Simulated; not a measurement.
# UCO5, r2SCAN +U: a self-consistent calculation at fixed positions

Program: an electronic-structure code (development build), plane waves with its own PAW datasets. The cell matches entry 9004535 of the Crystallography Open Database, at 1.000 times its volume per atom.

## Input

Lengths are in Å, energies in eV and positions fractional. Keys for the starting density, mixing and convergence are left out.

```yaml
crystal:
  lattice:
    - [-2.42, 4.6365, 2.149]
    - [2.42, -4.6365, 2.149]
    - [2.42, 4.6365, -2.149]
  atoms:
    - { symbol: U, position: [0.0, 0.0, 0.0] }
    - { symbol: C, position: [0.3864, 0.8864, 0.5] }
    - { symbol: O, position: [0.8071, 0.9951, 0.812] }
    - { symbol: O, position: [0.1831, 0.9951, 0.188] }
    - { symbol: O, position: [0.5066, 0.7704, 0.2638] }
    - { symbol: O, position: [0.5066, 0.2428, 0.7362] }
    - { symbol: O, position: [0.0795, 0.5795, 0.5] }
kpoints:
  mp_grid: { grid: [5, 6, 4], shift: [0.0, 0.5, 0.5] }
magnetization:
  spin_polarized: true
scf:
  occupations: { method: fermi_dirac }
hamiltonian:
  pseudopotentials: { kind: paw }
  xc: r2scan
  hubbard:
    projectors: all-electron-ortho-atomic
    sites: [{ species: U, l: f, u_eff: 5.29 }, { species: O, l: p, u_eff: 0.0 }]
    v: [{ species: [U, O], l: [f, p], v: 1.27, r_cut: 2.092 }]
basis:
  ecutwfc: 500
```

## Result

- Free energy: -17195.4343 eV per cell, -2456.4906 eV per atom (its zero depends on the PAW datasets)
- Energy extrapolated to zero smearing: -17195.4343 eV per cell
- Valence electrons: 48
- k-points at the start of the run: 60
- Spin: collinear, with every site's spin moment under 0.01 μB

Electrons near each atom are the smooth valence density's integral over a sphere (radii in Å: U 1.40, C 1.06, O 0.95). The spheres may overlap, only waves up to 11 Å⁻¹ are summed, and the values aren't ionic charges.

| Atom | Electrons |
|---|---|
| U 1 | 12.13 |
| C 2 | 6.10 |
| O 3 | 5.91 |
| O 4 | 5.91 |
| O 5 | 6.06 |
| O 6 | 6.06 |
| O 7 | 5.99 |

Long-wave Fourier components of the smooth valence density, as the integral over the cell of the density times exp(-iG·r), in electrons:

| h k l | d, Å | Re | Im |
|---|---|---|---|
| 1 -1 1 | 4.636 | 20.1 | 0.00 |
| 0 0 1 | 4.291 | 3.42 | 0.00 |
| 1 -1 0 | 4.291 | 3.42 | 0.00 |
| 0 1 -1 | 3.900 | 3.88 | -3.55 |
| 1 0 0 | 3.900 | 3.88 | -3.55 |
| 0 1 0 | 3.214 | 13.5 | 3.83 |
| 1 0 -1 | 3.214 | 13.5 | 3.83 |
| 0 1 -2 | 2.641 | -3.14 | 2.85 |
| 1 0 1 | 2.641 | -3.14 | 2.85 |
| 1 -2 1 | 2.641 | -3.14 | -2.85 |
| 2 -1 0 | 2.641 | -3.14 | 2.85 |
| 1 -1 2 | 2.605 | -9.86 | 0.00 |
| 2 -2 1 | 2.605 | -9.86 | 0.00 |
| 1 -2 2 | 2.509 | -9.11 | 2.87 |

This state isn't known to be the ground state. An open f shell has many self-consistent states, and a run often ends in a higher one.
